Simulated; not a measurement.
# Re2Ga2Si2, r2SCAN: a self-consistent calculation at fixed positions

Program: an electronic-structure code (development build), plane waves with its own PAW datasets. The cell matches entry 4345680 of the Crystallography Open Database, at 1.010 times its volume per atom.

## Input

Lengths are in Å, energies in eV and positions fractional. Keys for the starting density, mixing and convergence are left out.

```yaml
crystal:
  lattice:
    - [3.205251, 0.0, 0.0]
    - [0.0, 3.205251, 0.0]
    - [0.0, 0.0, 8.081864]
  atoms:
    - { symbol: Re, position: [0.75, 0.75, 0.73063] }
    - { symbol: Re, position: [0.25, 0.25, 0.26937] }
    - { symbol: Ga, position: [0.25, 0.25, 0.9146] }
    - { symbol: Ga, position: [0.75, 0.75, 0.0854] }
    - { symbol: Si, position: [0.75, 0.75, 0.4152] }
    - { symbol: Si, position: [0.25, 0.25, 0.5848] }
kpoints:
  mp_grid: { grid: [6, 6, 3], shift: [0.5, 0.5, 0.5] }
magnetization:
  spin_polarized: false
scf:
  occupations: { method: fermi_dirac, width: 0.089 }
  lower_state_search: "off"
hamiltonian:
  pseudopotentials: { kind: paw }
  xc: r2scan
basis:
  ecutwfc: 500
```

## Result

- Free energy: -30622.2503 eV per cell, -5103.7084 eV per atom (its zero depends on the PAW datasets)
- Energy extrapolated to zero smearing: -30622.2500 eV per cell
- Valence electrons: 64
- k-points at the start of the run: 12
- Spin: not polarised

Electrons near each atom are the smooth valence density's integral over a sphere (radii in Å: Re 1.40, Ga 1.40, Si 1.40). The spheres may overlap, only waves up to 11 Å⁻¹ are summed, and the values aren't ionic charges.

| Atom | Electrons |
|---|---|
| Re 1 | 13.90 |
| Re 2 | 13.90 |
| Ga 3 | 12.39 |
| Ga 4 | 12.39 |
| Si 5 | 3.91 |
| Si 6 | 3.91 |

Long-wave Fourier components of the smooth valence density, as its integral over the cell times exp(-iG·r), in electrons:

| h k l | d, Å | Re | Im |
|---|---|---|---|
| 0 0 1 | 8.082 | 11.9 | 0.00 |
| 0 0 2 | 4.041 | -8.76 | 0.00 |
| 0 1 1 | 2.979 | -6.01 | 0.00 |
| 0 1 -1 | 2.979 | 6.01 | 0.00 |
| 1 0 1 | 2.979 | -6.01 | 0.00 |
| 1 0 -1 | 2.979 | 6.01 | 0.00 |
| 0 0 3 | 2.694 | 4.68 | 0.00 |
| 0 1 2 | 2.511 | 16.7 | 0.00 |
| 0 1 -2 | 2.511 | -16.7 | 0.00 |
| 1 0 2 | 2.511 | 16.7 | 0.00 |
| 1 0 -2 | 2.511 | -16.7 | 0.00 |
| 1 1 0 | 2.267 | -27.1 | 0.00 |
| 1 -1 0 | 2.267 | 27.1 | 0.00 |
| 1 1 1 | 2.182 | -11.1 | 0.00 |

This state isn't known to be the ground state.
